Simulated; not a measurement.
# GeRb3Be2F8, r2SCAN: a self-consistent calculation at fixed positions

Program: an electronic-structure code (development build), plane waves with its own PAW datasets. The cell is a known structure type with other elements put in, then strained and with its atoms displaced. It was generated, and needn't be a real material.

## Input

Lengths are in Å, energies in eV and positions fractional. Keys for the starting density, mixing and convergence are left out.

```yaml
crystal:
  lattice:
    - [5.637492, 0.004557, -0.030375]
    - [-2.8148, 4.688437, -0.008894]
    - [-0.039537, -0.036194, 7.323742]
  atoms:
    - { symbol: Ge, position: [0.974644, 0.988254, 0.99691] }
    - { symbol: Rb, position: [0.013982, 0.99416, 0.476683] }
    - { symbol: Rb, position: [0.325714, 0.644618, 0.136025] }
    - { symbol: Rb, position: [0.687992, 0.344744, 0.846201] }
    - { symbol: Be, position: [0.339335, 0.682517, 0.740823] }
    - { symbol: Be, position: [0.653276, 0.326072, 0.250032] }
    - { symbol: F, position: [0.361498, 0.693699, 0.547139] }
    - { symbol: F, position: [0.6486, 0.333496, 0.460099] }
    - { symbol: F, position: [0.211934, 0.816889, 0.827032] }
    - { symbol: F, position: [0.213977, 0.381086, 0.82047] }
    - { symbol: F, position: [0.600422, 0.805322, 0.815932] }
    - { symbol: F, position: [0.81845, 0.189871, 0.185857] }
    - { symbol: F, position: [0.39099, 0.207666, 0.154465] }
    - { symbol: F, position: [0.819008, 0.623088, 0.188569] }
kpoints:
  mp_grid: { grid: [4, 4, 3], shift: [0.0, 0.0, 0.0] }
magnetization:
  spin_polarized: false
scf:
  occupations: { method: fermi_dirac, width: 0.0146 }
  lower_state_search: "off"
hamiltonian:
  pseudopotentials: { kind: paw }
  xc: r2scan
basis:
  ecutwfc: 500
```

## Result

- Free energy: -20814.8417 eV per cell, -1486.7744 eV per atom (its zero depends on the PAW datasets)
- Energy extrapolated to zero smearing: -20814.8398 eV per cell
- Valence electrons: 101
- k-points at the start of the run: 26
- Spin: not polarised

Electrons near each atom are the smooth valence density's integral over a sphere (radii in Å: Ge 1.40, Rb 1.40, Be 1.31, F 0.96). The spheres may overlap, only waves up to 11 Å⁻¹ are summed, and the values aren't ionic charges.

| Atom | Electrons |
|---|---|
| Ge 1 | 12.68 |
| Rb 2 | 7.47 |
| Rb 3 | 7.57 |
| Rb 4 | 7.56 |
| Be 5 | 8.74 |
| Be 6 | 7.11 |
| F 7 | 6.83 |
| F 8 | 6.78 |
| F 9 | 6.87 |
| F 10 | 6.82 |
| F 11 | 6.90 |
| F 12 | 6.83 |
| F 13 | 6.85 |
| F 14 | 6.85 |

Long-wave Fourier components of the smooth valence density, as its integral over the cell times exp(-iG·r), in electrons:

| h k l | d, Å | Re | Im |
|---|---|---|---|
| 0 0 1 | 7.323 | 19.3 | 0.24 |
| 1 0 0 | 4.835 | 1.47 | 0.64 |
| 1 -1 0 | 4.829 | 5.06 | 0.86 |
| 0 1 0 | 4.691 | 3.54 | 1.22 |
| 1 0 -1 | 4.062 | -1.94 | 3.39 |
| 1 -1 -1 | 4.039 | 17.5 | 3.69 |
| 1 -1 1 | 4.024 | -1.97 | 0.17 |
| 1 0 1 | 4.009 | 19.0 | -3.65 |
| 0 1 -1 | 3.968 | 16.9 | -0.68 |
| 0 1 1 | 3.932 | -3.50 | -0.04 |
| 0 0 2 | 3.662 | 0.02 | 1.03 |
| 1 0 -2 | 2.939 | 10.3 | -2.65 |
| 1 -1 -2 | 2.923 | 8.84 | -1.97 |
| 1 -1 2 | 2.912 | 12.7 | -0.66 |

This state isn't known to be the ground state.
